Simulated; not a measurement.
# Tl2Ba3Cl2O5Si6Li6Ga6, a composed functional: a self-consistent calculation at fixed positions

Program: an electronic-structure code (development build), plane waves with its own PAW datasets. The cell is a stack of two films. It was generated, and needn't be a real material.

## Input

Lengths are in Å, energies in eV and positions fractional. Keys for the starting density, mixing and convergence are left out.

```yaml
crystal:
  lattice:
    - [4.227869, 0.000685, 0.015567]
    - [-0.000685, -4.233821, -0.020578]
    - [0.115244, 0.152341, 31.186431]
  atoms:
    - { symbol: Tl, position: [0.468642, 0.531112, 0.363713] }
    - { symbol: Tl, position: [0.943553, 0.072998, 0.101396] }
    - { symbol: Ba, position: [0.459295, 0.563462, 0.03079] }
    - { symbol: Ba, position: [0.965819, 0.047909, 0.298768] }
    - { symbol: Ba, position: [0.471833, 0.59186, 0.158862] }
    - { symbol: Cl, position: [0.460522, 0.542427, 0.264622] }
    - { symbol: Cl, position: [0.989329, 0.075983, 0.203277] }
    - { symbol: O, position: [0.958425, 0.094448, 0.036004] }
    - { symbol: O, position: [0.948722, 0.554105, 0.364502] }
    - { symbol: O, position: [0.462554, 0.098881, 0.362823] }
    - { symbol: O, position: [0.475772, 0.05331, 0.101025] }
    - { symbol: O, position: [0.944257, 0.557525, 0.102739] }
    - { symbol: Si, position: [0.152431, 0.326277, 0.48882] }
    - { symbol: Si, position: [0.674434, 0.813996, 0.579477] }
    - { symbol: Si, position: [0.145076, 0.314332, 0.674356] }
    - { symbol: Si, position: [0.644038, 0.805429, 0.775599] }
    - { symbol: Si, position: [0.14123, 0.319359, 0.865821] }
    - { symbol: Si, position: [0.639468, 0.809861, 0.955465] }
    - { symbol: Li, position: [0.652768, 0.80019, 0.485426] }
    - { symbol: Li, position: [0.130509, 0.333252, 0.577975] }
    - { symbol: Li, position: [0.647665, 0.839814, 0.674309] }
    - { symbol: Li, position: [0.179595, 0.309053, 0.774509] }
    - { symbol: Li, position: [0.640318, 0.810483, 0.860381] }
    - { symbol: Li, position: [0.163945, 0.282107, 0.951931] }
    - { symbol: Ga, position: [0.10879, 0.829461, 0.44159] }
    - { symbol: Ga, position: [0.667498, 0.27061, 0.535015] }
    - { symbol: Ga, position: [0.152521, 0.803777, 0.633225] }
    - { symbol: Ga, position: [0.641009, 0.3348, 0.723919] }
    - { symbol: Ga, position: [0.139013, 0.806381, 0.812225] }
    - { symbol: Ga, position: [0.645503, 0.313903, 0.909556] }
kpoints:
  mp_grid: { grid: [4, 4, 1], shift: [0.0, 0.5, 0.5] }
magnetization:
  spin_polarized: false
scf:
  occupations: { method: methfessel_paxton, width: 0.0188 }
  lower_state_search: "off"
hamiltonian:
  pseudopotentials: { kind: paw }
  xc: { exchange: r2scan, correlation: pbesol }
total_charge: -2
basis:
  ecutwfc: 500
```

## Result

- Free energy: -73737.7752 eV per cell, -2457.9258 eV per atom (its zero depends on the PAW datasets)
- Energy extrapolated to zero smearing: -73737.7752 eV per cell
- Valence electrons: 222
- k-points at the start of the run: 8
- Spin: not polarised

Electrons near each atom are the smooth valence density's integral over a sphere (radii in Å: Tl 1.40, Ba 1.40, Cl 1.28, O 0.95, Si 1.40, Li 1.40, Ga 1.40). The spheres may overlap, only waves up to 11 Å⁻¹ are summed, and the values aren't ionic charges.

| Atom | Electrons |
|---|---|
| Tl 1 | 11.85 |
| Tl 2 | 11.86 |
| Ba 3 | 7.44 |
| Ba 4 | 7.38 |
| Ba 5 | 7.42 |
| Cl 6 | 6.33 |
| Cl 7 | 6.33 |
| O 8 | 5.67 |
| O 9 | 5.68 |
| O 10 | 5.77 |
| O 11 | 5.75 |
| O 12 | 5.74 |
| Si 13 | 3.31 |
| Si 14 | 3.28 |
| Si 15 | 3.35 |
| Si 16 | 3.39 |
| Si 17 | 3.29 |
| Si 18 | 3.32 |
| Li 19 | 2.85 |
| Li 20 | 2.82 |
| Li 21 | 2.86 |
| Li 22 | 2.89 |
| Li 23 | 2.88 |
| Li 24 | 2.74 |
| Ga 25 | 11.90 |
| Ga 26 | 12.31 |
| Ga 27 | 12.28 |
| Ga 28 | 12.19 |
| Ga 29 | 12.40 |
| Ga 30 | 12.34 |

Long-wave Fourier components of the smooth valence density, as its integral over the cell times exp(-iG·r), in electrons:

| h k l | d, Å | Re | Im |
|---|---|---|---|
| 0 0 1 | 31.185 | -0.59 | -5.67 |
| 0 0 2 | 15.592 | 2.53 | -1.76 |
| 0 0 3 | 10.395 | 1.85 | -22.7 |
| 0 0 4 | 7.796 | -24.7 | -15.7 |
| 0 0 5 | 6.237 | -15.8 | 8.82 |
| 0 0 6 | 5.197 | -6.41 | -2.60 |
| 0 0 7 | 4.455 | -20.2 | 8.57 |
| 0 1 0 | 4.234 | -0.28 | -3.83 |
| 1 0 0 | 4.228 | 1.71 | 4.43 |
| 0 1 -1 | 4.201 | 2.54 | -9.42 |
| 1 0 1 | 4.194 | -1.42 | 6.18 |
| 0 1 1 | 4.190 | 4.87 | -12.9 |
| 1 0 -1 | 4.185 | 2.50 | 11.0 |
| 0 1 -2 | 4.096 | 8.90 | 5.20 |

This state isn't known to be the ground state.
